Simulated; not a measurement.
# Fe2HoB2, r2SCAN: a self-consistent calculation at fixed positions

Program: an electronic-structure code (development build), plane waves with its own PAW datasets. The cell is a known structure type with other elements put in, then strained and with its atoms displaced. It was generated, and needn't be a real material.

## Input

Lengths are in Å, energies in eV and positions fractional. Keys for the starting density, mixing and convergence are left out.

```yaml
crystal:
  lattice:
    - [-0.048345, 3.373799, 0.100511]
    - [3.415566, -0.048345, -0.086089]
    - [1.797871, 1.529325, -4.752649]
  atoms:
    - { symbol: Fe, position: [0.712487, 0.255045, 0.503166] }
    - { symbol: Fe, position: [0.25756, 0.787543, 0.467584] }
    - { symbol: Ho, position: [0.993497, 0.034592, 0.965055] }
    - { symbol: B, position: [0.387681, 0.375534, 0.238918] }
    - { symbol: B, position: [0.607474, 0.641946, 0.753632] }
kpoints:
  mp_grid: { grid: [6, 6, 4], shift: [0.0, 0.0, 0.5] }
magnetization:
  spin_polarized: false
scf:
  occupations: { method: fermi_dirac }
  lower_state_search: standard
hamiltonian:
  pseudopotentials: { kind: paw }
  xc: r2scan
basis:
  ecutwfc: 500
```

## Result

- Free energy: -20612.8506 eV per cell, -4122.5701 eV per atom (its zero depends on the PAW datasets)
- Energy extrapolated to zero smearing: -20612.6294 eV per cell
- Valence electrons: 59
- k-points at the start of the run: 72
- Spin: not polarised

Electrons near each atom are the smooth valence density's integral over a sphere (radii in Å: Fe 1.40, Ho 1.40, B 1.15). The spheres may overlap, only waves up to 11 Å⁻¹ are summed, and the values aren't ionic charges.

| Atom | Electrons |
|---|---|
| Fe 1 | 16.68 |
| Fe 2 | 16.63 |
| Ho 3 | 19.19 |
| B 4 | 3.14 |
| B 5 | 3.04 |

Long-wave Fourier components of the smooth valence density, as its integral over the cell times exp(-iG·r), in electrons:

| h k l | d, Å | Re | Im |
|---|---|---|---|
| 0 0 1 | 4.750 | -10.5 | 1.23 |
| 0 1 1 | 3.261 | 12.1 | 0.09 |
| 1 0 0 | 3.233 | 8.41 | 0.24 |
| 0 1 0 | 3.163 | 14.1 | -3.26 |
| 1 0 1 | 3.120 | 12.1 | 3.65 |
| 1 -1 0 | 2.429 | -6.44 | -1.47 |
| 0 1 2 | 2.378 | 9.66 | 2.32 |
| 1 0 -1 | 2.375 | 17.1 | -1.97 |
| 0 0 2 | 2.375 | 27.0 | 8.16 |
| 1 1 1 | 2.366 | -6.41 | -0.57 |
| 0 1 -1 | 2.267 | 6.91 | -3.69 |
| 1 0 2 | 2.244 | 11.9 | 5.35 |
| 1 -1 -1 | 2.232 | 29.0 | 2.92 |
| 1 1 0 | 2.123 | 27.0 | -2.42 |

This state isn't known to be the ground state.
